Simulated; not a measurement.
# VCu3Se4, PBE with spin-orbit coupling: a self-consistent calculation at fixed positions

Program: an electronic-structure code (development build), plane waves with its own PAW datasets. The cell is a known structure type with other elements put in, at an estimated volume. It was generated, and needn't be a real material.

## Input

Lengths are in Å, energies in eV and positions fractional. Keys for the starting density, mixing and convergence are left out.

```yaml
crystal:
  lattice:
    - [5.653868, 0.0, 0.0]
    - [0.0, 5.653868, 0.0]
    - [0.0, 0.0, 5.653868]
  atoms:
    - { symbol: V, position: [0.0, 0.0, 0.0] }
    - { symbol: Cu, position: [0.5, 0.0, 0.0] }
    - { symbol: Cu, position: [0.0, 0.5, 0.0] }
    - { symbol: Cu, position: [0.0, 0.0, 0.5] }
    - { symbol: Se, position: [0.235, 0.235, 0.235] }
    - { symbol: Se, position: [0.235, 0.765, 0.765] }
    - { symbol: Se, position: [0.765, 0.765, 0.235] }
    - { symbol: Se, position: [0.765, 0.235, 0.765] }
kpoints:
  mp_grid: { grid: [3, 3, 3], shift: [0.5, 0.5, 0.5] }
magnetization:
  noncollinear: true
  spin_orbit: true
scf:
  occupations: { method: cold, width: 0.0848 }
hamiltonian:
  pseudopotentials: { kind: paw_fr }
  xc: pbe
basis:
  ecutwfc: 420
```

## Result

- Free energy: -44669.9047 eV per cell, -5583.7381 eV per atom (its zero depends on the PAW datasets)
- Energy extrapolated to zero smearing: -44669.9047 eV per cell
- Valence electrons: 134
- k-points at the start of the run: 4
- Spin: spinor wavefunctions, with every site's spin moment under 0.01 μB

Electrons near each atom are the smooth valence density's integral over a sphere (radii in Å: V 1.40, Cu 1.40, Se 1.40). The spheres may overlap, only waves up to 11 Å⁻¹ are summed, and the values aren't ionic charges.

| Atom | Electrons |
|---|---|
| V 1 | 12.71 |
| Cu 2 | 18.64 |
| Cu 3 | 18.64 |
| Cu 4 | 18.64 |
| Se 5 | 15.19 |
| Se 6 | 15.19 |
| Se 7 | 15.19 |
| Se 8 | 15.19 |

Long-wave Fourier components of the smooth valence density, as its integral over the cell times exp(-iG·r), in electrons:

| h k l | d, Å | Re | Im |
|---|---|---|---|
| 0 0 1 | 5.654 | 33.9 | 0.00 |
| 0 1 0 | 5.654 | 33.9 | 0.00 |
| 1 0 0 | 5.654 | 33.9 | 0.00 |
| 0 1 1 | 3.998 | -5.83 | 0.00 |
| 0 1 -1 | 3.998 | -5.83 | 0.00 |
| 1 0 1 | 3.998 | -5.83 | 0.00 |
| 1 0 -1 | 3.998 | -5.83 | 0.00 |
| 1 1 0 | 3.998 | -5.83 | 0.00 |
| 1 -1 0 | 3.998 | -5.83 | 0.00 |
| 1 1 1 | 3.264 | -36.4 | 45.1 |
| 1 1 -1 | 3.264 | -36.4 | -45.1 |
| 1 -1 1 | 3.264 | -36.4 | -45.1 |
| 1 -1 -1 | 3.264 | -36.4 | 45.1 |
| 0 0 2 | 2.827 | 9.35 | 0.00 |

This state isn't known to be the ground state.
